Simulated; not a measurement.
# Fe2Si2Tm, PBE: a self-consistent calculation at fixed positions

Program: an electronic-structure code (development build), plane waves with its own PAW datasets. The cell is a known structure type with other elements put in, then strained and with its atoms displaced. It was generated, and needn't be a real material.

## Input

Lengths are in Å, energies in eV and positions fractional. Keys for the starting density, mixing and convergence are left out.

```yaml
crystal:
  lattice:
    - [0.014629, 3.683106, 0.031811]
    - [3.724621, 0.014629, 0.006779]
    - [1.860597, 1.806498, -4.933759]
  atoms:
    - { symbol: Fe, position: [0.753613, 0.212687, 0.471251] }
    - { symbol: Fe, position: [0.294387, 0.771362, 0.488266] }
    - { symbol: Si, position: [0.377434, 0.363809, 0.242968] }
    - { symbol: Si, position: [0.600207, 0.629655, 0.751499] }
    - { symbol: Tm, position: [0.992968, 0.029415, 0.989357] }
kpoints:
  mp_grid: { grid: [5, 5, 4], shift: [0.0, 0.5, 0.5] }
magnetization:
  spin_polarized: false
scf:
  occupations: { method: fermi_dirac }
  lower_state_search: "off"
hamiltonian:
  pseudopotentials: { kind: paw }
  xc: pbe
basis:
  ecutwfc: 420
```

## Result

- Free energy: -23145.6136 eV per cell, -4629.1227 eV per atom (its zero depends on the PAW datasets)
- Energy extrapolated to zero smearing: -23145.3734 eV per cell
- Valence electrons: 63
- k-points at the start of the run: 50
- Spin: not polarised

Electrons near each atom are the smooth valence density's integral over a sphere (radii in Å: Fe 1.40, Si 1.40, Tm 1.40). The spheres may overlap, only waves up to 11 Å⁻¹ are summed, and the values aren't ionic charges.

| Atom | Electrons |
|---|---|
| Fe 1 | 16.53 |
| Fe 2 | 16.57 |
| Si 3 | 4.36 |
| Si 4 | 4.20 |
| Tm 5 | 21.12 |

Long-wave Fourier components of the smooth valence density, as its integral over the cell times exp(-iG·r), in electrons:

| h k l | d, Å | Re | Im |
|---|---|---|---|
| 0 0 1 | 4.952 | -8.20 | -2.26 |
| 0 1 0 | 3.490 | 19.3 | -2.99 |
| 0 1 1 | 3.482 | 8.75 | -3.17 |
| 1 0 0 | 3.471 | 11.5 | 1.06 |
| 1 0 1 | 3.433 | 19.3 | 1.60 |
| 1 1 1 | 2.629 | -3.84 | -1.41 |
| 1 -1 0 | 2.608 | -5.16 | 7.56 |
| 1 0 -1 | 2.480 | 16.1 | -0.68 |
| 0 0 2 | 2.476 | 32.0 | 6.86 |
| 0 1 -1 | 2.475 | 11.6 | -3.26 |
| 0 1 2 | 2.466 | 20.1 | 1.08 |
| 1 0 2 | 2.438 | 9.58 | 2.05 |
| 1 1 0 | 2.336 | 31.4 | -3.70 |
| 1 -1 -1 | 2.317 | 31.2 | -4.04 |

This state isn't known to be the ground state.
